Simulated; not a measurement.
# Ta8S16Al, r2SCAN: a self-consistent calculation at fixed positions

Program: an electronic-structure code (development build), plane waves with its own PAW datasets. The cell is a crystal's, with a point defect. It was generated, and needn't be a real material.

## Input

Lengths are in Å, energies in eV and positions fractional. Keys for the starting density, mixing and convergence are left out.

```yaml
crystal:
  lattice:
    - [6.982565, 6.115707, -5.970314]
    - [-3.467697, 6.129211, 0.040338]
    - [3.493887, 0.055859, 6.028602]
  atoms:
    - { symbol: Ta, position: [0.995391, 0.996987, 0.002473] }
    - { symbol: Ta, position: [0.004081, 0.502276, 0.998984] }
    - { symbol: Ta, position: [0.249544, 0.25743, 0.247558] }
    - { symbol: Ta, position: [0.248048, 0.742821, 0.25104] }
    - { symbol: Ta, position: [0.496125, 0.995865, 0.499879] }
    - { symbol: Ta, position: [0.499481, 0.495339, 0.493327] }
    - { symbol: Ta, position: [0.750692, 0.251452, 0.751837] }
    - { symbol: Ta, position: [0.749504, 0.745452, 0.75337] }
    - { symbol: S, position: [0.015319, 0.314381, 0.265621] }
    - { symbol: S, position: [0.017931, 0.806889, 0.268263] }
    - { symbol: S, position: [0.272708, 0.061308, 0.524186] }
    - { symbol: S, position: [0.271387, 0.5632, 0.518412] }
    - { symbol: S, position: [0.521841, 0.317058, 0.776764] }
    - { symbol: S, position: [0.517534, 0.813281, 0.771062] }
    - { symbol: S, position: [0.777757, 0.063546, 0.024376] }
    - { symbol: S, position: [0.775166, 0.562222, 0.022528] }
    - { symbol: S, position: [0.229726, 0.442311, 0.980685] }
    - { symbol: S, position: [0.224848, 0.938824, 0.97598] }
    - { symbol: S, position: [0.482099, 0.186692, 0.230447] }
    - { symbol: S, position: [0.478814, 0.682072, 0.227394] }
    - { symbol: S, position: [0.730418, 0.439698, 0.476122] }
    - { symbol: S, position: [0.723983, 0.937671, 0.477629] }
    - { symbol: S, position: [0.979506, 0.181634, 0.72219] }
    - { symbol: S, position: [0.979021, 0.686139, 0.731854] }
    - { symbol: Al, position: [0.649729, 0.393294, 0.125852] }
kpoints:
  mp_grid: { grid: [2, 3, 3], shift: [0.0, 0.5, 0.0] }
magnetization:
  spin_polarized: false
scf:
  occupations: { method: fermi_dirac }
  lower_state_search: "off"
hamiltonian:
  pseudopotentials: { kind: paw }
  xc: r2scan
total_charge: -1
basis:
  ecutwfc: 500
```

## Result

- Free energy: -94604.9259 eV per cell, -3784.1970 eV per atom (its zero depends on the PAW datasets)
- Energy extrapolated to zero smearing: -94604.7010 eV per cell
- Valence electrons: 204
- k-points at the start of the run: 10
- Spin: not polarised

Electrons near each atom are the smooth valence density's integral over a sphere (radii in Å: Ta 1.40, S 1.32, Al 1.40). The spheres may overlap, only waves up to 11 Å⁻¹ are summed, and the values aren't ionic charges.

| Atom | Electrons |
|---|---|
| Ta 1 | 11.17 |
| Ta 2 | 11.18 |
| Ta 3 | 11.07 |
| Ta 4 | 11.13 |
| Ta 5 | 11.13 |
| Ta 6 | 11.19 |
| Ta 7 | 11.19 |
| Ta 8 | 11.12 |
| S 9 | 5.44 |
| S 10 | 5.47 |
| S 11 | 5.42 |
| S 12 | 5.48 |
| S 13 | 5.47 |
| S 14 | 5.43 |
| S 15 | 5.58 |
| S 16 | 5.63 |
| S 17 | 5.50 |
| S 18 | 5.41 |
| S 19 | 5.49 |
| S 20 | 5.52 |
| S 21 | 5.53 |
| S 22 | 5.44 |
| S 23 | 5.40 |
| S 24 | 5.46 |
| Al 25 | 2.14 |

Long-wave Fourier components of the smooth valence density, as its integral over the cell times exp(-iG·r), in electrons:

| h k l | d, Å | Re | Im |
|---|---|---|---|
| 1 0 0 | 10.812 | -0.95 | 1.97 |
| 0 1 0 | 6.779 | -3.38 | -0.60 |
| 0 0 1 | 6.731 | 2.12 | -2.20 |
| 1 1 0 | 6.139 | 2.32 | 0.89 |
| 1 0 -1 | 6.024 | 82.7 | 0.63 |
| 1 0 1 | 5.448 | 1.48 | 2.16 |
| 1 -1 0 | 5.416 | -0.36 | -1.21 |
| 2 0 0 | 5.406 | 0.01 | -0.45 |
| 0 1 -1 | 5.394 | -0.35 | -2.73 |
| 1 1 -1 | 5.265 | -0.46 | 2.62 |
| 2 1 0 | 4.545 | 1.13 | 2.60 |
| 1 -1 1 | 4.482 | 0.81 | -0.97 |
| 2 0 -1 | 4.465 | 0.58 | -0.78 |
| 0 1 1 | 4.332 | -1.66 | 1.60 |

This state isn't known to be the ground state.
